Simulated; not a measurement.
# N2Ti2I2, HSE06: a self-consistent calculation at fixed positions

Program: an electronic-structure code (development build), plane waves with its own PAW datasets. The cell matches entry 1537488 of the Crystallography Open Database, at 1.001 times its volume per atom.

## Input

Lengths are in Å, energies in eV and positions fractional. Keys for the starting density, mixing and convergence are left out.

```yaml
crystal:
  lattice:
    - [3.94282975, 0.0, 0.0]
    - [0.0, 3.51663196, 0.0]
    - [0.0, 0.0, 8.95915767]
  atoms:
    - { symbol: "N", position: [0.0, 0.0, 0.97], spin: 0.0 }
    - { symbol: "N", position: [0.5, 0.5, 0.03], spin: 0.0 }
    - { symbol: Ti, position: [0.0, 0.5, 0.08], spin: 1.0 }
    - { symbol: Ti, position: [0.5, 0.0, 0.92], spin: 1.0 }
    - { symbol: I, position: [0.0, 0.0, 0.315], spin: 0.0 }
    - { symbol: I, position: [0.5, 0.5, 0.685], spin: 0.0 }
kpoints:
  mp_grid: { grid: [3, 3, 1], shift: [0, 0, 0] }
magnetization:
  spin_polarized: true
scf:
  occupations: { method: methfessel_paxton, width: 0.0186 }
hamiltonian:
  pseudopotentials: { kind: paw }
  xc: hse06
basis:
  ecutwfc: 420
```

## Result

The hybrid ran on the mesh above. Its free energy and density were then corrected to a 5×5×2 mesh, by adding the change that a PBE run showed between the two meshes.

- Free energy: -20808.4456 eV per cell, -3468.0743 eV per atom (its zero depends on the PAW datasets)
- Valence electrons: 68
- k-points at the start of the run: 4
- Spin: collinear, with every site's spin moment under 0.01 μB

Electrons near each atom are the smooth valence density's integral over a sphere (radii in Å: N 1.02, Ti 1.40, I 1.40). The spheres may overlap, only waves up to 11 Å⁻¹ are summed, and the values aren't ionic charges.

| Atom | Electrons |
|---|---|
| N 1 | 5.04 |
| N 2 | 5.04 |
| Ti 3 | 11.46 |
| Ti 4 | 11.46 |
| I 5 | 15.19 |
| I 6 | 15.19 |

Long-wave Fourier components of the smooth valence density, as its integral over the cell times exp(-iG·r), in electrons:

| h k l | d, Å | Re | Im |
|---|---|---|---|
| 0 0 1 | 8.959 | 16.3 | 0.00 |
| 0 0 2 | 4.480 | -0.31 | 0.00 |
| 1 0 1 | 3.609 | 0.00 | -27.7 |
| 1 0 -1 | 3.609 | 0.00 | 27.7 |
| 0 1 1 | 3.273 | 0.00 | -11.3 |
| 0 1 -1 | 3.273 | 0.00 | 11.3 |
| 0 0 3 | 2.986 | 25.8 | 0.00 |
| 1 0 2 | 2.960 | 0.00 | 5.06 |
| 1 0 -2 | 2.960 | 0.00 | -5.06 |
| 0 1 2 | 2.766 | 0.00 | 27.4 |
| 0 1 -2 | 2.766 | 0.00 | -27.4 |
| 1 1 0 | 2.624 | 11.3 | 0.00 |
| 1 -1 0 | 2.624 | 11.3 | 0.00 |
| 1 1 1 | 2.519 | -11.7 | 0.00 |

This state isn't known to be the ground state. A hybrid can settle in a wrong state on a partly filled d or f shell, so these values are doubtful.
